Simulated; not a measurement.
# OCSnH, r2SCAN: a self-consistent calculation at fixed positions

Program: an electronic-structure code (development build), plane waves with its own PAW datasets. The system is an isolated atom, molecule or cluster in a periodic box.

## Input

Lengths are in Å, energies in eV and positions fractional. Keys for the starting density, mixing and convergence are left out.

```yaml
crystal:
  lattice:
    - [12.335706, 0.0, 0.0]
    - [0.0, 10.18831, 0.0]
    - [0.0, 0.0, 12.530996]
  atoms:
    - { symbol: O, position: [0.610062513, 0.501520064, 0.526642888] }
    - { symbol: C, position: [0.508628105, 0.497376883, 0.464444267] }
    - { symbol: Sn, position: [0.389937487, 0.488723394, 0.400439482], spin: 1.0 }
    - { symbol: H, position: [0.591523496, 0.511276606, 0.599560518] }
kpoints:
  mp_grid: { grid: [1, 1, 1], shift: [0.0, 0.0, 0.0] }
magnetization:
  spin_polarized: true
scf:
  occupations: { method: fermi_dirac }
hamiltonian:
  pseudopotentials: { kind: paw }
  xc: r2scan
basis:
  ecutwfc: 500
```

## Result

- Free energy: -6867.0079 eV per cell, -1716.7520 eV per atom (its zero depends on the PAW datasets)
- Energy extrapolated to zero smearing: -6867.0056 eV per cell
- Valence electrons: 25
- k-points at the start of the run: 1
- Spin: collinear
- Total spin moment of the cell: about 1.0 μB

Electrons near each atom are the smooth valence density's integral over a sphere (radii in Å: O 0.95, C 1.06, Sn 1.40, H 0.66). The spheres may overlap, only waves up to 11 Å⁻¹ are summed, and the values aren't ionic charges. The spin moments are the program's own, from other spheres that don't overlap.

| Atom | Electrons | Spin moment, μB |
|---|---|---|
| O 1 | 5.88 | 0.06 |
| C 2 | 4.21 | 0.20 |
| Sn 3 | 12.83 | 0.02 |
| H 4 | 1.10 | 0.00 |

Long-wave Fourier components of the smooth valence density, as its integral over the cell times exp(-iG·r), in electrons:

| h k l | d, Å | Re | Im |
|---|---|---|---|
| 0 0 1 | 12.531 | -21.3 | -7.31 |
| 1 0 0 | 12.336 | -19.5 | -4.03 |
| 0 1 0 | 10.188 | -23.8 | -0.90 |
| 1 0 1 | 8.791 | 11.1 | 7.90 |
| 1 0 -1 | 8.791 | 22.4 | -3.17 |
| 0 1 1 | 7.905 | 19.7 | 7.58 |
| 0 1 -1 | 7.905 | 20.9 | -6.21 |
| 1 1 0 | 7.855 | 17.9 | 4.41 |
| 1 -1 0 | 7.855 | 19.2 | 3.07 |
| 1 1 1 | 6.656 | -9.67 | -7.61 |
| 1 1 -1 | 6.656 | -21.3 | 2.23 |
| 1 -1 1 | 6.656 | -11.5 | -7.20 |
| 1 -1 -1 | 6.656 | -21.4 | 3.90 |
| 0 0 2 | 6.266 | 12.6 | 10.4 |

This state isn't known to be the ground state.
